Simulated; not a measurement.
# Au2Te8Cu2, PBE: a self-consistent calculation at fixed positions

Program: an electronic-structure code (development build), plane waves with its own PAW datasets. The cell is a known structure type with other elements put in, then strained and with its atoms displaced. It was generated, and needn't be a real material.

## Input

Lengths are in Å, energies in eV and positions fractional. Keys for the starting density, mixing and convergence are left out.

```yaml
crystal:
  lattice:
    - [4.631007, -0.023364, -0.002333]
    - [-0.040294, 8.050535, -0.043162]
    - [-0.508911, -0.044316, 8.703273]
  atoms:
    - { symbol: Au, position: [0.509308, 0.003571, 0.993579] }
    - { symbol: Au, position: [0.494345, 0.501288, 0.002854] }
    - { symbol: Te, position: [0.067812, 0.241709, 0.639034] }
    - { symbol: Te, position: [0.921634, 0.752307, 0.369967] }
    - { symbol: Te, position: [0.413697, 0.003295, 0.695364] }
    - { symbol: Te, position: [0.590822, 0.504047, 0.3075] }
    - { symbol: Te, position: [0.595909, 0.991448, 0.309953] }
    - { symbol: Te, position: [0.416759, 0.500381, 0.697686] }
    - { symbol: Cu, position: [0.972344, 0.245122, 0.341643] }
    - { symbol: Cu, position: [0.029845, 0.74624, 0.659489] }
    - { symbol: Te, position: [0.138575, 0.247736, 0.067493] }
    - { symbol: Te, position: [0.852099, 0.751906, 0.935972] }
kpoints:
  mp_grid: { grid: [4, 3, 2], shift: [0.5, 0.5, 0.0] }
magnetization:
  spin_polarized: false
scf:
  occupations: { method: fermi_dirac }
  lower_state_search: "off"
hamiltonian:
  pseudopotentials: { kind: paw }
  xc: pbe
basis:
  ecutwfc: 420
```

## Result

- Free energy: -95387.7147 eV per cell, -7948.9762 eV per atom (its zero depends on the PAW datasets)
- Energy extrapolated to zero smearing: -95387.6843 eV per cell
- Valence electrons: 204
- k-points at the start of the run: 12
- Spin: not polarised

Electrons near each atom are the smooth valence density's integral over a sphere (radii in Å: Au 1.40, Te 1.40, Cu 1.40). The spheres may overlap, only waves up to 11 Å⁻¹ are summed, and the values aren't ionic charges.

| Atom | Electrons |
|---|---|
| Au 1 | 17.92 |
| Au 2 | 17.93 |
| Te 3 | 14.24 |
| Te 4 | 14.34 |
| Te 5 | 14.21 |
| Te 6 | 14.18 |
| Te 7 | 14.21 |
| Te 8 | 14.14 |
| Cu 9 | 18.48 |
| Cu 10 | 18.50 |
| Te 11 | 14.12 |
| Te 12 | 14.13 |

Long-wave Fourier components of the smooth valence density, as its integral over the cell times exp(-iG·r), in electrons:

| h k l | d, Å | Re | Im |
|---|---|---|---|
| 0 0 1 | 8.703 | 2.90 | 1.06 |
| 0 1 0 | 8.050 | 1.45 | 0.65 |
| 0 1 -1 | 5.941 | 18.2 | -1.47 |
| 0 1 1 | 5.878 | -19.6 | -0.34 |
| 1 0 0 | 4.623 | -1.82 | 2.43 |
| 0 0 2 | 4.351 | -7.19 | 1.79 |
| 1 0 -1 | 4.186 | -62.0 | 0.33 |
| 1 -1 0 | 4.027 | 24.3 | 2.70 |
| 0 2 0 | 4.025 | -3.87 | -3.43 |
| 1 1 0 | 3.990 | -21.4 | 0.16 |
| 1 0 1 | 3.986 | -4.76 | -1.37 |
| 0 1 -2 | 3.845 | 10.7 | -1.27 |
| 0 1 2 | 3.811 | -9.63 | 2.67 |
| 1 -1 -1 | 3.721 | -6.33 | 3.51 |

This state isn't known to be the ground state.
